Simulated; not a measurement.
# Ge8Mg4, a composed functional: a self-consistent calculation at fixed positions

Program: an electronic-structure code (development build), plane waves with its own PAW datasets. The cell is a known structure type with other elements put in, then strained and with its atoms displaced. It was generated, and needn't be a real material.

## Input

Lengths are in Å, energies in eV and positions fractional. Keys for the starting density, mixing and convergence are left out.

```yaml
crystal:
  lattice:
    - [6.040592, -0.063916, 0.062785]
    - [-0.034775, 3.34866, 0.03916]
    - [0.084947, 0.097383, 8.455821]
  atoms:
    - { symbol: Ge, position: [0.868094, 0.253235, 0.03342] }
    - { symbol: Ge, position: [0.631225, 0.762807, 0.526734] }
    - { symbol: Ge, position: [0.336292, 0.256465, 0.454988] }
    - { symbol: Ge, position: [0.136184, 0.728459, 0.945054] }
    - { symbol: Mg, position: [0.239311, 0.239635, 0.168332] }
    - { symbol: Mg, position: [0.257911, 0.75851, 0.670814] }
    - { symbol: Mg, position: [0.745766, 0.261363, 0.336502] }
    - { symbol: Mg, position: [0.768638, 0.739257, 0.828] }
    - { symbol: Ge, position: [0.930158, 0.271892, 0.62771] }
    - { symbol: Ge, position: [0.553386, 0.737451, 0.130279] }
    - { symbol: Ge, position: [0.435331, 0.222478, 0.867354] }
    - { symbol: Ge, position: [0.070599, 0.75225, 0.363941] }
kpoints:
  mp_grid: { grid: [3, 5, 2], shift: [0.0, 0.5, 0.0] }
magnetization:
  spin_polarized: false
scf:
  occupations: { method: fermi_dirac }
  lower_state_search: "off"
hamiltonian:
  pseudopotentials: { kind: paw }
  xc: { exchange: r2scan, correlation: pbe }
basis:
  ecutwfc: 500
```

## Result

- Free energy: -42116.0489 eV per cell, -3509.6707 eV per atom (its zero depends on the PAW datasets)
- Energy extrapolated to zero smearing: -42115.9684 eV per cell
- Valence electrons: 152
- k-points at the start of the run: 16
- Spin: not polarised

Electrons near each atom are the smooth valence density's integral over a sphere (radii in Å: Ge 1.40, Mg 1.40). The spheres may overlap, only waves up to 11 Å⁻¹ are summed, and the values aren't ionic charges.

| Atom | Electrons |
|---|---|
| Ge 1 | 13.44 |
| Ge 2 | 13.42 |
| Ge 3 | 13.50 |
| Ge 4 | 13.53 |
| Mg 5 | 9.70 |
| Mg 6 | 9.67 |
| Mg 7 | 9.64 |
| Mg 8 | 9.66 |
| Ge 9 | 13.21 |
| Ge 10 | 13.12 |
| Ge 11 | 13.24 |
| Ge 12 | 13.34 |

Long-wave Fourier components of the smooth valence density, as its integral over the cell times exp(-iG·r), in electrons:

| h k l | d, Å | Re | Im |
|---|---|---|---|
| 0 0 1 | 8.453 | -0.61 | 0.22 |
| 1 0 0 | 6.039 | 2.01 | -2.67 |
| 1 0 1 | 4.963 | -0.08 | 1.39 |
| 1 0 -1 | 4.866 | 1.32 | -1.16 |
| 0 0 2 | 4.226 | 18.7 | 5.02 |
| 1 0 2 | 3.497 | 6.17 | 3.24 |
| 1 0 -2 | 3.429 | -6.21 | 0.07 |
| 0 1 0 | 3.347 | -1.66 | 0.13 |
| 0 1 1 | 3.138 | -6.35 | 0.48 |
| 0 1 -1 | 3.087 | 5.69 | -0.57 |
| 2 0 0 | 3.019 | -9.03 | 0.97 |
| 1 -1 0 | 2.954 | -3.59 | 0.26 |
| 1 1 0 | 2.902 | -2.84 | -3.43 |
| 2 0 1 | 2.862 | -9.60 | 2.20 |

This state isn't known to be the ground state.
